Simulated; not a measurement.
# Tl2S4In2, PBE: a self-consistent calculation at fixed positions

Program: an electronic-structure code (development build), plane waves with its own PAW datasets. The cell matches entry 1539469 of the Crystallography Open Database, at 0.981 times its volume per atom.

## Input

Lengths are in Å, energies in eV and positions fractional. Keys for the starting density, mixing and convergence are left out.

```yaml
crystal:
  lattice:
    - [3.785839, 0.0, 0.0]
    - [-1.892919, 3.278636, 0.0]
    - [0.0, 0.0, 14.815447]
  atoms:
    - { symbol: Tl, position: [0.3333, 0.6667, 0.5] }
    - { symbol: S, position: [0.0, 0.0, 0.333] }
    - { symbol: S, position: [0.0, 0.0, 0.667] }
    - { symbol: S, position: [0.3333, 0.6667, 0.167] }
    - { symbol: S, position: [0.3334, 0.6667, 0.833] }
    - { symbol: Tl, position: [0.0, 0.0, 0.0] }
    - { symbol: In, position: [0.6667, 0.3333, 0.25] }
    - { symbol: In, position: [0.6666, 0.3333, 0.75] }
kpoints:
  mp_grid: { grid: [6, 6, 2], shift: [0.0, 0.0, 0.5] }
magnetization:
  spin_polarized: false
scf:
  occupations: { method: fermi_dirac }
  lower_state_search: "off"
hamiltonian:
  pseudopotentials: { kind: paw }
  xc: pbe
basis:
  ecutwfc: 420
```

## Result

- Free energy: -37695.1456 eV per cell, -4711.8932 eV per atom (its zero depends on the PAW datasets)
- Energy extrapolated to zero smearing: -37695.1442 eV per cell
- Valence electrons: 76
- k-points at the start of the run: 36
- Spin: not polarised

Electrons near each atom are the smooth valence density's integral over a sphere (radii in Å: Tl 1.40, S 1.32, In 1.40). The spheres may overlap, only waves up to 11 Å⁻¹ are summed, and the values aren't ionic charges.

| Atom | Electrons |
|---|---|
| Tl 1 | 11.14 |
| S 2 | 5.43 |
| S 3 | 5.44 |
| S 4 | 5.43 |
| S 5 | 5.43 |
| Tl 6 | 11.14 |
| In 7 | 11.66 |
| In 8 | 11.66 |

Long-wave Fourier components of the smooth valence density, as the integral over the cell of the density times exp(-iG·r), in electrons:

| h k l | d, Å | Re | Im |
|---|---|---|---|
| 0 0 2 | 7.408 | -11.0 | 0.00 |
| 0 0 4 | 3.704 | 27.2 | 0.00 |
| 0 1 0 | 3.279 | -1.20 | -2.09 |
| 1 0 0 | 3.279 | -1.21 | 2.08 |
| 1 -1 0 | 3.279 | -1.21 | -2.09 |
| 0 1 1 | 3.201 | 6.60 | -3.81 |
| 0 1 -1 | 3.201 | 6.60 | -3.81 |
| 1 0 1 | 3.201 | 6.60 | 3.80 |
| 1 0 -1 | 3.201 | 6.59 | 3.81 |
| 1 -1 1 | 3.201 | 6.60 | -3.80 |
| 1 -1 -1 | 3.201 | 6.60 | -3.81 |
| 0 1 2 | 2.998 | 9.65 | 16.7 |
| 0 1 -2 | 2.998 | 9.65 | 16.7 |
| 1 0 2 | 2.998 | 9.66 | -16.7 |

This state isn't known to be the ground state.
